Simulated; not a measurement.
# Ti2Ir2Tb2, r2SCAN: a self-consistent calculation at fixed positions

Program: an electronic-structure code (development build), plane waves with its own PAW datasets. The cell is a known structure type with other elements put in, at an estimated volume. It was generated, and needn't be a real material.

## Input

Lengths are in Å, energies in eV and positions fractional. Keys for the starting density, mixing and convergence are left out.

```yaml
crystal:
  lattice:
    - [3.957859, 0.0, 0.0]
    - [0.0, 3.957859, 0.0]
    - [0.0, 0.0, 7.449116]
  atoms:
    - { symbol: Ti, position: [0.75, 0.25, 0.0] }
    - { symbol: Ti, position: [0.25, 0.75, 0.0] }
    - { symbol: Ir, position: [0.25, 0.25, 0.2324] }
    - { symbol: Ir, position: [0.75, 0.75, 0.7676] }
    - { symbol: Tb, position: [0.25, 0.25, 0.6519] }
    - { symbol: Tb, position: [0.75, 0.75, 0.3481] }
kpoints:
  mp_grid: { grid: [5, 5, 3], shift: [0.5, 0.5, 0.5] }
magnetization:
  spin_polarized: false
scf:
  occupations: { method: fermi_dirac }
hamiltonian:
  pseudopotentials: { kind: paw }
  xc: r2scan
basis:
  ecutwfc: 500
```

## Result

- Free energy: -48812.3751 eV per cell, -8135.3959 eV per atom (its zero depends on the PAW datasets)
- Energy extrapolated to zero smearing: -48812.1659 eV per cell
- Valence electrons: 96
- k-points at the start of the run: 38 (the crystal's symmetry wasn't imposed)
- Spin: not polarised

Electrons near each atom are the smooth valence density's integral over a sphere (radii in Å: Ti 1.40, Ir 1.40, Tb 1.40). The spheres may overlap, only waves up to 11 Å⁻¹ are summed, and the values aren't ionic charges.

| Atom | Electrons |
|---|---|
| Ti 1 | 11.15 |
| Ti 2 | 11.15 |
| Ir 3 | 16.20 |
| Ir 4 | 16.20 |
| Tb 5 | 16.93 |
| Tb 6 | 16.93 |

Long-wave Fourier components of the smooth valence density, as its integral over the cell times exp(-iG·r), in electrons:

| h k l | d, Å | Re | Im |
|---|---|---|---|
| 0 0 1 | 7.449 | 5.36 | 0.00 |
| 0 0 2 | 3.725 | -15.4 | 0.00 |
| 0 1 1 | 3.495 | -1.69 | 0.00 |
| 0 1 -1 | 3.495 | 1.69 | 0.00 |
| 1 0 1 | 3.495 | -1.70 | 0.00 |
| 1 0 -1 | 3.495 | 1.70 | 0.00 |
| 1 1 0 | 2.799 | -26.9 | 0.00 |
| 1 -1 0 | 2.799 | 26.9 | 0.00 |
| 0 1 2 | 2.712 | -24.1 | 0.00 |
| 0 1 -2 | 2.712 | 24.1 | 0.00 |
| 1 0 2 | 2.712 | -24.1 | 0.00 |
| 1 0 -2 | 2.712 | 24.1 | 0.00 |
| 1 1 1 | 2.620 | 23.0 | -0.01 |
| 1 1 -1 | 2.620 | 23.0 | -0.01 |

This state isn't known to be the ground state.
